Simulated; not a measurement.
# EuAg4In7, r2SCAN: a self-consistent calculation at fixed positions

Program: an electronic-structure code (development build), plane waves with its own PAW datasets. The cell is a crystal's, with a point defect. It was generated, and needn't be a real material.

## Input

Lengths are in Å, energies in eV and positions fractional. Keys for the starting density, mixing and convergence are left out.

```yaml
crystal:
  lattice:
    - [-0.10381, 0.144474, 5.811608]
    - [4.913177, -4.701541, 2.69433]
    - [5.005394, 4.689947, -2.871169]
  atoms:
    - { symbol: Eu, position: [0.017428, 0.970632, 0.980874] }
    - { symbol: Ag, position: [0.440503, 0.025504, 0.513315] }
    - { symbol: Ag, position: [0.486457, 0.511447, 0.03158] }
    - { symbol: Ag, position: [0.038312, 0.982346, 0.514078] }
    - { symbol: Ag, position: [0.973055, 0.527, 0.008984] }
    - { symbol: In, position: [0.009847, 0.335064, 0.34563] }
    - { symbol: In, position: [0.30608, 0.676474, 0.33628] }
    - { symbol: In, position: [0.940305, 0.675152, 0.664048] }
    - { symbol: In, position: [0.638495, 0.359064, 0.693002] }
    - { symbol: In, position: [0.460383, 0.772671, 0.745234] }
    - { symbol: In, position: [0.525802, 0.201708, 0.232097] }
    - { symbol: In, position: [0.711544, 0.765242, 0.222755] }
kpoints:
  mp_grid: { grid: [4, 3, 3], shift: [0.5, 0.5, 0.0] }
magnetization:
  spin_polarized: false
scf:
  occupations: { method: fermi_dirac, width: 0.1115 }
  lower_state_search: standard
hamiltonian:
  pseudopotentials: { kind: paw }
  xc: r2scan
basis:
  ecutwfc: 500
```

## Result

- Free energy: -78471.1300 eV per cell, -6539.2608 eV per atom (its zero depends on the PAW datasets)
- Energy extrapolated to zero smearing: -78470.9737 eV per cell
- Valence electrons: 184
- k-points at the start of the run: 18
- Spin: not polarised

Electrons near each atom are the smooth valence density's integral over a sphere (radii in Å: Eu 1.40, Ag 1.40, In 1.40). The spheres may overlap, only waves up to 11 Å⁻¹ are summed, and the values aren't ionic charges.

| Atom | Electrons |
|---|---|
| Eu 1 | 14.72 |
| Ag 2 | 18.29 |
| Ag 3 | 18.20 |
| Ag 4 | 18.33 |
| Ag 5 | 18.19 |
| In 6 | 11.48 |
| In 7 | 11.56 |
| In 8 | 11.52 |
| In 9 | 11.43 |
| In 10 | 11.72 |
| In 11 | 11.48 |
| In 12 | 11.57 |

Long-wave Fourier components of the smooth valence density, as its integral over the cell times exp(-iG·r), in electrons:

| h k l | d, Å | Re | Im |
|---|---|---|---|
| 0 1 0 | 6.873 | -2.76 | 19.6 |
| 0 0 1 | 6.866 | -4.97 | -9.55 |
| 1 0 -1 | 5.088 | 9.25 | 9.22 |
| 1 0 0 | 5.071 | 0.66 | 0.62 |
| 0 1 1 | 4.957 | -49.7 | 9.73 |
| 1 1 0 | 4.932 | 9.86 | -6.23 |
| 1 1 -1 | 4.848 | 1.73 | -2.39 |
| 0 1 -1 | 4.763 | -30.4 | 1.73 |
| 1 -1 -1 | 3.602 | 1.22 | 7.41 |
| 1 -1 0 | 3.558 | 0.89 | -17.8 |
| 1 0 -2 | 3.518 | 12.8 | -29.0 |
| 1 0 1 | 3.502 | 0.04 | 13.2 |
| 1 1 1 | 3.490 | 13.2 | 16.3 |
| 0 2 0 | 3.436 | 24.0 | -2.67 |

This state isn't known to be the ground state.
